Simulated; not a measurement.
# NEr3In, PBE: a self-consistent calculation at fixed positions

Program: an electronic-structure code (development build), plane waves with its own PAW datasets. The cell is strained, with displaced atoms. It was generated, and needn't be a real material.

## Input

Lengths are in Å, energies in eV and positions fractional. Keys for the starting density, mixing and convergence are left out.

```yaml
crystal:
  lattice:
    - [4.719204, 0.025231, -0.027542]
    - [0.025231, 4.698523, -0.000846]
    - [-0.027542, -0.000846, 4.727341]
  atoms:
    - { symbol: "N", position: [0.525387, 0.471289, 0.521897] }
    - { symbol: Er, position: [0.48555, 0.510138, 0.991079] }
    - { symbol: Er, position: [0.00151, 0.493309, 0.494803] }
    - { symbol: Er, position: [0.512943, 0.983218, 0.50933] }
    - { symbol: In, position: [0.965104, 0.971943, 0.007469] }
kpoints:
  mp_grid: { grid: [4, 4, 4], shift: [0.5, 0.5, 0.0] }
magnetization:
  spin_polarized: true
scf:
  occupations: { method: fermi_dirac }
hamiltonian:
  pseudopotentials: { kind: paw }
  xc: pbe
basis:
  ecutwfc: 420
```

## Result

- Free energy: -42247.8651 eV per cell, -8449.5730 eV per atom (its zero depends on the PAW datasets)
- Energy extrapolated to zero smearing: -42247.7035 eV per cell
- Valence electrons: 84
- k-points at the start of the run: 32
- Spin: collinear
- Total spin moment of the cell: about 8.0 μB

Electrons near each atom are the smooth valence density's integral over a sphere (radii in Å: N 1.02, Er 1.40, In 1.40). The spheres may overlap, only waves up to 11 Å⁻¹ are summed, and the values aren't ionic charges. The spin moments are the program's own, from other spheres that don't overlap.

| Atom | Electrons | Spin moment, μB |
|---|---|---|
| N 1 | 4.93 | 0.02 |
| Er 2 | 20.08 | 2.58 |
| Er 3 | 20.07 | 2.58 |
| Er 4 | 20.08 | 2.58 |
| In 5 | 11.63 | 0.02 |

Long-wave Fourier components of the smooth valence density, as its integral over the cell times exp(-iG·r), in electrons:

| h k l | d, Å | Re | Im |
|---|---|---|---|
| 0 0 1 | 4.727 | -12.1 | 1.62 |
| 1 0 0 | 4.719 | -12.2 | 2.62 |
| 0 1 0 | 4.698 | -12.3 | 3.31 |
| 1 0 -1 | 3.359 | -3.62 | 1.88 |
| 1 1 0 | 3.347 | -3.99 | 2.82 |
| 0 1 -1 | 3.333 | -3.43 | 2.51 |
| 0 1 1 | 3.332 | -3.44 | 1.76 |
| 1 0 1 | 3.320 | -3.62 | -4.46 |
| 1 -1 0 | 3.312 | -3.48 | 5.08 |
| 1 1 -1 | 2.743 | 43.8 | 3.18 |
| 1 -1 -1 | 2.723 | 44.0 | -0.28 |
| 1 1 1 | 2.721 | 43.7 | 4.27 |
| 1 -1 1 | 2.702 | 43.6 | 0.75 |
| 0 0 2 | 2.364 | 44.5 | -0.60 |

This state isn't known to be the ground state. An open f shell has many self-consistent states, and a run often ends in a higher one.
